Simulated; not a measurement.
# Ge2Zr2Se2, PBE: a self-consistent calculation at fixed positions

Program: an electronic-structure code (development build), plane waves with its own PAW datasets. The cell is a known structure type with other elements put in, at an estimated volume. It was generated, and needn't be a real material.

## Input

Lengths are in Å, energies in eV and positions fractional. Keys for the starting density, mixing and convergence are left out.

```yaml
crystal:
  lattice:
    - [3.658572, 0.0, 0.0]
    - [0.0, 3.658572, 0.0]
    - [0.0, 0.0, 8.046832]
  atoms:
    - { symbol: Ge, position: [0.0, 0.0, 0.0] }
    - { symbol: Ge, position: [0.5, 0.5, 0.0] }
    - { symbol: Zr, position: [0.0, 0.5, 0.275] }
    - { symbol: Zr, position: [0.5, 0.0, 0.725] }
    - { symbol: Se, position: [0.0, 0.5, 0.617] }
    - { symbol: Se, position: [0.5, 0.0, 0.383] }
kpoints:
  mp_grid: { grid: [5, 5, 3], shift: [0.0, 0.0, 0.5] }
magnetization:
  spin_polarized: false
scf:
  occupations: { method: cold, width: 0.0235 }
  lower_state_search: "off"
hamiltonian:
  pseudopotentials: { kind: paw }
  xc: pbe
basis:
  ecutwfc: 420
```

## Result

- Free energy: -27901.6618 eV per cell, -4650.2770 eV per atom (its zero depends on the PAW datasets)
- Energy extrapolated to zero smearing: -27901.6618 eV per cell
- Valence electrons: 84
- k-points at the start of the run: 12
- Spin: not polarised

Electrons near each atom are the smooth valence density's integral over a sphere (radii in Å: Ge 1.40, Zr 1.40, Se 1.40). The spheres may overlap, only waves up to 11 Å⁻¹ are summed, and the values aren't ionic charges.

| Atom | Electrons |
|---|---|
| Ge 1 | 13.27 |
| Ge 2 | 13.27 |
| Zr 3 | 10.11 |
| Zr 4 | 10.11 |
| Se 5 | 15.29 |
| Se 6 | 15.29 |

Long-wave Fourier components of the smooth valence density, as its integral over the cell times exp(-iG·r), in electrons:

| h k l | d, Å | Re | Im |
|---|---|---|---|
| 0 0 1 | 8.047 | 0.68 | 0.00 |
| 0 0 2 | 4.023 | 9.95 | 0.00 |
| 0 1 1 | 3.330 | 0.00 | -2.47 |
| 0 1 -1 | 3.330 | 0.00 | 2.47 |
| 1 0 1 | 3.330 | 0.00 | 2.47 |
| 1 0 -1 | 3.330 | 0.00 | -2.47 |
| 0 1 2 | 2.707 | 0.00 | 17.1 |
| 0 1 -2 | 2.707 | 0.00 | -17.1 |
| 1 0 2 | 2.707 | 0.00 | -17.1 |
| 1 0 -2 | 2.707 | 0.00 | 17.1 |
| 0 0 3 | 2.682 | 34.5 | 0.00 |
| 1 1 0 | 2.587 | -11.7 | 0.00 |
| 1 -1 0 | 2.587 | -11.7 | 0.00 |
| 1 1 1 | 2.463 | 32.6 | 0.00 |

This state isn't known to be the ground state.
